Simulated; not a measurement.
# TeCu2Na2O6, r2SCAN: a self-consistent calculation at fixed positions

Program: an electronic-structure code (development build), plane waves with its own PAW datasets. The cell is strained, with displaced atoms. It was generated, and needn't be a real material.

## Input

Lengths are in Å, energies in eV and positions fractional. Keys for the starting density, mixing and convergence are left out.

```yaml
crystal:
  lattice:
    - [2.78191, 4.273937, -0.001642]
    - [2.83724, -4.31033, -0.004266]
    - [2.359843, -0.016891, -5.367208]
  atoms:
    - { symbol: Te, position: [0.000178, 0.013621, 0.976999] }
    - { symbol: Cu, position: [0.605803, 0.324277, 0.000408] }
    - { symbol: Cu, position: [0.334577, 0.64762, 0.00376] }
    - { symbol: Na, position: [0.170065, 0.804652, 0.51731] }
    - { symbol: Na, position: [0.812523, 0.169062, 0.50154] }
    - { symbol: O, position: [0.348596, 0.023482, 0.797703] }
    - { symbol: O, position: [0.965251, 0.63338, 0.229101] }
    - { symbol: O, position: [0.640416, 0.965634, 0.219518] }
    - { symbol: O, position: [0.042605, 0.385669, 0.7649] }
    - { symbol: O, position: [0.771352, 0.784348, 0.817691] }
    - { symbol: O, position: [0.225639, 0.237278, 0.159114] }
kpoints:
  mp_grid: { grid: [4, 4, 4], shift: [0.5, 0.5, 0.0] }
magnetization:
  spin_polarized: false
scf:
  occupations: { method: fermi_dirac }
  lower_state_search: "off"
hamiltonian:
  pseudopotentials: { kind: paw }
  xc: r2scan
basis:
  ecutwfc: 500
```

## Result

- Free energy: -26642.6162 eV per cell, -2422.0560 eV per atom (its zero depends on the PAW datasets)
- Energy extrapolated to zero smearing: -26642.5345 eV per cell
- Valence electrons: 108
- k-points at the start of the run: 32
- Spin: not polarised

Electrons near each atom are the smooth valence density's integral over a sphere (radii in Å: Te 1.40, Cu 1.40, Na 1.40, O 0.95). The spheres may overlap, only waves up to 11 Å⁻¹ are summed, and the values aren't ionic charges.

| Atom | Electrons |
|---|---|
| Te 1 | 15.39 |
| Cu 2 | 19.01 |
| Cu 3 | 19.00 |
| Na 4 | 8.64 |
| Na 5 | 8.57 |
| O 6 | 5.83 |
| O 7 | 5.65 |
| O 8 | 5.72 |
| O 9 | 5.73 |
| O 10 | 5.83 |
| O 11 | 5.85 |

Long-wave Fourier components of the smooth valence density, as the integral over the cell of the density times exp(-iG·r), in electrons:

| h k l | d, Å | Re | Im |
|---|---|---|---|
| 0 0 1 | 5.365 | 40.4 | 2.53 |
| 0 1 0 | 4.433 | 5.08 | -1.28 |
| 1 0 0 | 4.388 | 2.38 | -4.08 |
| 1 -1 0 | 4.292 | -7.56 | 0.93 |
| 0 1 1 | 4.213 | -9.65 | -1.18 |
| 1 0 1 | 4.172 | -13.9 | -2.89 |
| 1 -1 -1 | 3.352 | 12.0 | -1.77 |
| 1 -1 1 | 3.350 | 13.5 | 0.50 |
| 0 1 -1 | 2.950 | -9.46 | -4.91 |
| 1 0 -1 | 2.937 | -16.7 | -6.97 |
| 1 1 1 | 2.800 | 23.7 | 6.34 |
| 0 1 2 | 2.760 | -6.57 | 0.32 |
| 1 0 2 | 2.748 | -13.5 | -2.71 |
| 0 0 2 | 2.682 | 28.1 | -0.02 |

This state isn't known to be the ground state.
